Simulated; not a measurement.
# Ru2, a composed functional: a self-consistent calculation at fixed positions

Program: an electronic-structure code (development build), plane waves with its own PAW datasets. The cell is a known structure type with other elements put in, at an estimated volume. It was generated, and needn't be a real material.

## Input

Lengths are in Å, energies in eV and positions fractional. Keys for the starting density, mixing and convergence are left out.

```yaml
crystal:
  lattice:
    - [1.356961, 2.350322, 0.0]
    - [-1.356961, 2.350322, 0.0]
    - [0.0, 0.0, 4.2854]
  atoms:
    - { symbol: Ru, position: [0.33333, 0.33334, 0.25] }
    - { symbol: Ru, position: [0.66666, 0.66667, 0.75] }
kpoints:
  mp_grid: { grid: [8, 8, 4], shift: [0.0, 0.0, 0.0] }
magnetization:
  spin_polarized: false
scf:
  occupations: { method: cold, width: 0.1984 }
  lower_state_search: "off"
hamiltonian:
  pseudopotentials: { kind: paw }
  xc: { exchange: { slater: 0.37, rpw86: 0.63 }, correlation: pbe }
basis:
  ecutwfc: 420
```

## Result

- Free energy: -11685.9831 eV per cell, -5842.9916 eV per atom (its zero depends on the PAW datasets)
- Energy extrapolated to zero smearing: -11685.9899 eV per cell
- Valence electrons: 32
- k-points at the start of the run: 30
- Spin: not polarised

Electrons near each atom are the smooth valence density's integral over a sphere (radii in Å: Ru 1.40). The spheres may overlap, only waves up to 11 Å⁻¹ are summed, and the values aren't ionic charges.

| Atom | Electrons |
|---|---|
| Ru 1 | 15.40 |
| Ru 2 | 15.40 |

Long-wave Fourier components of the smooth valence density, as its integral over the cell times exp(-iG·r), in electrons:

| h k l | d, Å | Re | Im |
|---|---|---|---|
| 0 1 0 | 2.350 | -7.28 | 0.00 |
| 1 0 0 | 2.350 | -7.28 | 0.00 |
| 1 1 0 | 2.350 | -7.28 | 0.00 |
| 0 0 2 | 2.143 | -12.8 | 0.00 |
| 0 1 1 | 2.061 | -10.4 | 0.00 |
| 0 1 -1 | 2.061 | 10.4 | 0.00 |
| 1 0 1 | 2.061 | -10.4 | 0.00 |
| 1 0 -1 | 2.061 | 10.4 | 0.00 |
| 1 1 1 | 2.061 | 10.4 | 0.00 |
| 1 1 -1 | 2.061 | -10.4 | 0.00 |
| 0 1 2 | 1.583 | 3.56 | 0.00 |
| 0 1 -2 | 1.583 | 3.56 | 0.00 |
| 1 0 2 | 1.583 | 3.56 | 0.00 |
| 1 0 -2 | 1.583 | 3.56 | 0.00 |

This state isn't known to be the ground state.
